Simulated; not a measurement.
# Sr3Se3, r2SCAN: a self-consistent calculation at fixed positions

Program: an electronic-structure code (development build), plane waves with its own PAW datasets. The cell is a slab in vacuum. It was generated, and needn't be a real material.

## Input

Lengths are in Å, energies in eV and positions fractional. Keys for the starting density, mixing and convergence are left out.

```yaml
crystal:
  lattice:
    - [4.493292, 0.0, 0.0]
    - [2.236909, -3.938901, 0.0]
    - [0.0, 0.0, 18.463747]
  atoms:
    - { symbol: Sr, position: [0.283086, 0.261785, 0.152453] }
    - { symbol: Sr, position: [0.565513, 0.610973, 0.349873] }
    - { symbol: Sr, position: [0.905109, 0.90438, 0.551099] }
    - { symbol: Se, position: [0.603509, 0.619087, 0.046058] }
    - { symbol: Se, position: [0.925868, 0.851362, 0.24894] }
    - { symbol: Se, position: [0.274087, 0.220617, 0.445431] }
kpoints:
  mp_grid: { grid: [5, 5, 1], shift: [0.5, 0.0, 0.0] }
magnetization:
  spin_polarized: false
scf:
  occupations: { method: gaussian, width: 0.1443 }
  lower_state_search: "off"
hamiltonian:
  pseudopotentials: { kind: paw }
  xc: r2scan
basis:
  ecutwfc: 500
```

## Result

- Free energy: -27109.0688 eV per cell, -4518.1781 eV per atom (its zero depends on the PAW datasets)
- Energy extrapolated to zero smearing: -27109.0401 eV per cell
- Valence electrons: 78
- k-points at the start of the run: 13
- Spin: not polarised

Electrons near each atom are the smooth valence density's integral over a sphere (radii in Å: Sr 1.40, Se 1.40). The spheres may overlap, only waves up to 11 Å⁻¹ are summed, and the values aren't ionic charges.

| Atom | Electrons |
|---|---|
| Sr 1 | 7.98 |
| Sr 2 | 8.00 |
| Sr 3 | 7.92 |
| Se 4 | 14.76 |
| Se 5 | 15.11 |
| Se 6 | 15.08 |

Long-wave Fourier components of the smooth valence density, as its integral over the cell times exp(-iG·r), in electrons:

| h k l | d, Å | Re | Im |
|---|---|---|---|
| 0 0 1 | 18.464 | -8.79 | -38.4 |
| 0 0 2 | 9.232 | 10.8 | -3.93 |
| 0 0 3 | 6.155 | -3.02 | -7.05 |
| 0 0 4 | 4.616 | 13.0 | -4.76 |
| 0 1 0 | 3.939 | 0.48 | 7.58 |
| 1 0 0 | 3.907 | -2.47 | 0.64 |
| 1 1 0 | 3.899 | -9.32 | 1.45 |
| 0 1 1 | 3.852 | -7.35 | 11.1 |
| 0 1 -1 | 3.852 | -18.8 | 11.4 |
| 1 0 1 | 3.822 | -9.86 | 10.3 |
| 1 0 -1 | 3.822 | -9.61 | 12.2 |
| 1 1 1 | 3.815 | 11.3 | -7.78 |
| 1 1 -1 | 3.815 | 2.99 | -17.0 |
| 0 0 5 | 3.693 | 4.08 | -19.6 |

This state isn't known to be the ground state.
